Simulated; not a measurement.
# W2, RPBE with spin-orbit coupling: a self-consistent calculation at fixed positions

Program: an electronic-structure code (development build), plane waves with its own PAW datasets. The cell matches entry 1534935 of the Crystallography Open Database, at 1.000 times its volume per atom.

## Input

Lengths are in Å, energies in eV and positions fractional. Keys for the starting density, mixing and convergence are left out.

```yaml
crystal:
  lattice:
    - [2.03005603, 2.03005603, 4.06011205]
    - [4.06011205, 2.03005603, 2.03005603]
    - [2.03005603, 4.06011205, 2.03005603]
  atoms:
    - { symbol: W, position: [0.0, 0.0, 0.0], spin: 1, spin_axis: [0.40825, 0.8165, 0.40825] }
    - { symbol: W, position: [0.5, 0.5, 0.5], spin: 1, spin_axis: [0.40825, 0.8165, 0.40825] }
kpoints:
  mp_grid: { grid: [7, 7, 7], shift: [0.0, 0.0, 0.0] }
magnetization:
  noncollinear: true
  spin_orbit: true
scf:
  occupations: { method: fermi_dirac }
hamiltonian:
  pseudopotentials: { kind: paw_fr }
  xc: rpbe
basis:
  ecutwfc: 420
```

## Result

- Free energy: -20843.5048 eV per cell, -10421.7524 eV per atom (its zero depends on the PAW datasets)
- Energy extrapolated to zero smearing: -20843.4707 eV per cell
- Valence electrons: 28
- k-points at the start of the run: 100
- Spin: spinor wavefunctions, with every site's spin moment under 0.01 μB

Electrons near each atom are the smooth valence density's integral over a sphere (radii in Å: W 1.40). The spheres may overlap, only waves up to 11 Å⁻¹ are summed, and the values aren't ionic charges.

| Atom | Electrons |
|---|---|
| W 1 | 12.54 |
| W 2 | 12.54 |

Long-wave Fourier components of the smooth valence density, as its integral over the cell times exp(-iG·r), in electrons:

| h k l | d, Å | Re | Im |
|---|---|---|---|
| 2 2 2 | 2.344 | 10.3 | 0.00 |
| 0 1 1 | 2.344 | 10.3 | 0.00 |
| 1 0 1 | 2.344 | 10.3 | 0.00 |
| 1 1 0 | 2.344 | 10.3 | 0.00 |
| 1 1 2 | 2.030 | 7.91 | 0.00 |
| 1 2 1 | 2.030 | 7.91 | 0.00 |
| 2 1 1 | 2.030 | 7.91 | 0.00 |
| 3 3 2 | 1.435 | 3.26 | 0.00 |
| 2 3 3 | 1.435 | 3.26 | 0.00 |
| 3 2 3 | 1.435 | 3.26 | 0.00 |
| 0 1 -1 | 1.435 | 3.26 | 0.00 |
| 1 0 -1 | 1.435 | 3.26 | 0.00 |
| 1 -1 0 | 1.435 | 3.26 | 0.00 |
| 3 3 4 | 1.224 | 1.35 | 0.00 |

This state isn't known to be the ground state.
